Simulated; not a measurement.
# Fe2Ni6, a composed functional: a self-consistent calculation at fixed positions

Program: an electronic-structure code (development build), plane waves with its own PAW datasets. The cell is a slab in vacuum. It was generated, and needn't be a real material.

## Input

Lengths are in Å, energies in eV and positions fractional. Keys for the starting density, mixing and convergence are left out.

```yaml
crystal:
  lattice:
    - [3.546923, 0.0, 0.0]
    - [-0.075594, 3.463454, 0.0]
    - [0.0, 0.0, 22.61516703]
  atoms:
    - { symbol: Fe, position: [0.980196, 0.986133, 0.45964165] }
    - { symbol: Fe, position: [0.907633, 0.043616, 0.61866782] }
    - { symbol: Ni, position: [0.95949, 0.519546, 0.37585396] }
    - { symbol: Ni, position: [0.948459, 0.456587, 0.52732364] }
    - { symbol: Ni, position: [0.480773, 0.985818, 0.3829011] }
    - { symbol: Ni, position: [0.489629, 0.992117, 0.53081899] }
    - { symbol: Ni, position: [0.533185, 0.503779, 0.46146427] }
    - { symbol: Ni, position: [0.38732, 0.521048, 0.62414604] }
kpoints:
  mp_grid: { grid: [5, 5, 1], shift: [0.5, 0.0, 0.0] }
magnetization:
  spin_polarized: false
scf:
  occupations: { method: fermi_dirac }
  lower_state_search: "off"
hamiltonian:
  pseudopotentials: { kind: paw }
  xc:
    exchange: { pbe: { weight: 1.0, kappa: 0.636, mu: 0.2034 } }
    correlation: { pbe: { weight: 1.0, beta: 0.0417 } }
efield:
  axis: 3
  dipole_correction: true
basis:
  ecutwfc: 420
```

## Result

- Free energy: -43974.9609 eV per cell, -5496.8701 eV per atom (its zero depends on the PAW datasets)
- Energy extrapolated to zero smearing: -43974.5847 eV per cell
- Valence electrons: 140
- k-points at the start of the run: 13
- Spin: not polarised

Electrons near each atom are the smooth valence density's integral over a sphere (radii in Å: Fe 1.40, Ni 1.38). The spheres may overlap, only waves up to 11 Å⁻¹ are summed, and the values aren't ionic charges.

| Atom | Electrons |
|---|---|
| Fe 1 | 16.25 |
| Fe 2 | 15.47 |
| Ni 3 | 17.53 |
| Ni 4 | 18.21 |
| Ni 5 | 17.65 |
| Ni 6 | 18.04 |
| Ni 7 | 18.32 |
| Ni 8 | 17.44 |

Long-wave Fourier components of the smooth valence density, as its integral over the cell times exp(-iG·r), in electrons:

| h k l | d, Å | Re | Im |
|---|---|---|---|
| 0 0 1 | 22.615 | -118 | -3.01 |
| 0 0 2 | 11.308 | 65.4 | 5.18 |
| 0 0 3 | 7.538 | -9.67 | -5.87 |
| 0 0 4 | 5.654 | -21.8 | 4.80 |
| 0 0 5 | 4.523 | 18.9 | -2.32 |
| 0 0 6 | 3.769 | 7.43 | -0.78 |
| 1 0 0 | 3.546 | -3.76 | 7.53 |
| 1 0 1 | 3.503 | 7.49 | -8.70 |
| 1 0 -1 | 3.503 | -0.43 | -6.57 |
| 0 1 0 | 3.463 | -4.15 | -0.13 |
| 0 1 1 | 3.424 | 6.66 | -0.23 |
| 0 1 -1 | 3.424 | -1.15 | 1.51 |
| 1 0 2 | 3.384 | -8.36 | 8.36 |
| 1 0 -2 | 3.384 | 2.68 | 7.10 |

This state isn't known to be the ground state.
